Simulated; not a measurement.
# In4Tm2, PBE: a self-consistent calculation at fixed positions

Program: an electronic-structure code (development build), plane waves with its own PAW datasets. The cell is a known structure type with other elements put in, then strained and with its atoms displaced. It was generated, and needn't be a real material.

## Input

Lengths are in Å, energies in eV and positions fractional. Keys for the starting density, mixing and convergence are left out.

```yaml
crystal:
  lattice:
    - [4.901807, 0.011976, 0.002414]
    - [-2.440531, 4.237381, 0.036351]
    - [0.003819, 0.068595, 7.706065]
  atoms:
    - { symbol: In, position: [0.258007, 0.64196, 0.458742] }
    - { symbol: In, position: [0.693691, 0.32343, 0.952468] }
    - { symbol: In, position: [0.365305, 0.664551, 0.096185] }
    - { symbol: In, position: [0.653898, 0.354351, 0.544417] }
    - { symbol: Tm, position: [0.985813, 0.991083, 0.230583] }
    - { symbol: Tm, position: [0.004794, 0.035138, 0.742502] }
kpoints:
  mp_grid: { grid: [4, 4, 3], shift: [0.5, 0.0, 0.0] }
magnetization:
  spin_polarized: false
scf:
  occupations: { method: fermi_dirac }
  lower_state_search: "off"
hamiltonian:
  pseudopotentials: { kind: paw }
  xc: pbe
basis:
  ecutwfc: 420
```

## Result

- Free energy: -48216.0711 eV per cell, -8036.0119 eV per atom (its zero depends on the PAW datasets)
- Energy extrapolated to zero smearing: -48215.7020 eV per cell
- Valence electrons: 98
- k-points at the start of the run: 24
- Spin: not polarised

Electrons near each atom are the smooth valence density's integral over a sphere (radii in Å: In 1.40, Tm 1.40). The spheres may overlap, only waves up to 11 Å⁻¹ are summed, and the values aren't ionic charges.

| Atom | Electrons |
|---|---|
| In 1 | 11.60 |
| In 2 | 11.50 |
| In 3 | 11.61 |
| In 4 | 11.58 |
| Tm 5 | 20.91 |
| Tm 6 | 20.85 |

Long-wave Fourier components of the smooth valence density, as its integral over the cell times exp(-iG·r), in electrons:

| h k l | d, Å | Re | Im |
|---|---|---|---|
| 0 0 1 | 7.705 | -0.14 | -2.88 |
| 1 0 0 | 4.253 | 21.2 | 1.23 |
| 0 1 0 | 4.243 | 15.4 | -3.53 |
| 1 -1 0 | 4.236 | 16.9 | 3.54 |
| 0 0 2 | 3.853 | -8.55 | -9.75 |
| 0 1 1 | 3.745 | 19.8 | 0.12 |
| 1 0 1 | 3.739 | -9.75 | 5.67 |
| 1 -1 -1 | 3.724 | -5.58 | 2.69 |
| 1 0 -1 | 3.709 | 7.28 | 2.98 |
| 1 -1 1 | 3.699 | 10.1 | 3.61 |
| 0 1 -1 | 3.689 | -10.8 | -1.99 |
| 0 1 2 | 2.878 | -38.1 | -4.03 |
| 1 0 2 | 2.869 | -39.5 | 1.55 |
| 1 -1 -2 | 2.861 | -45.1 | 0.46 |

This state isn't known to be the ground state.
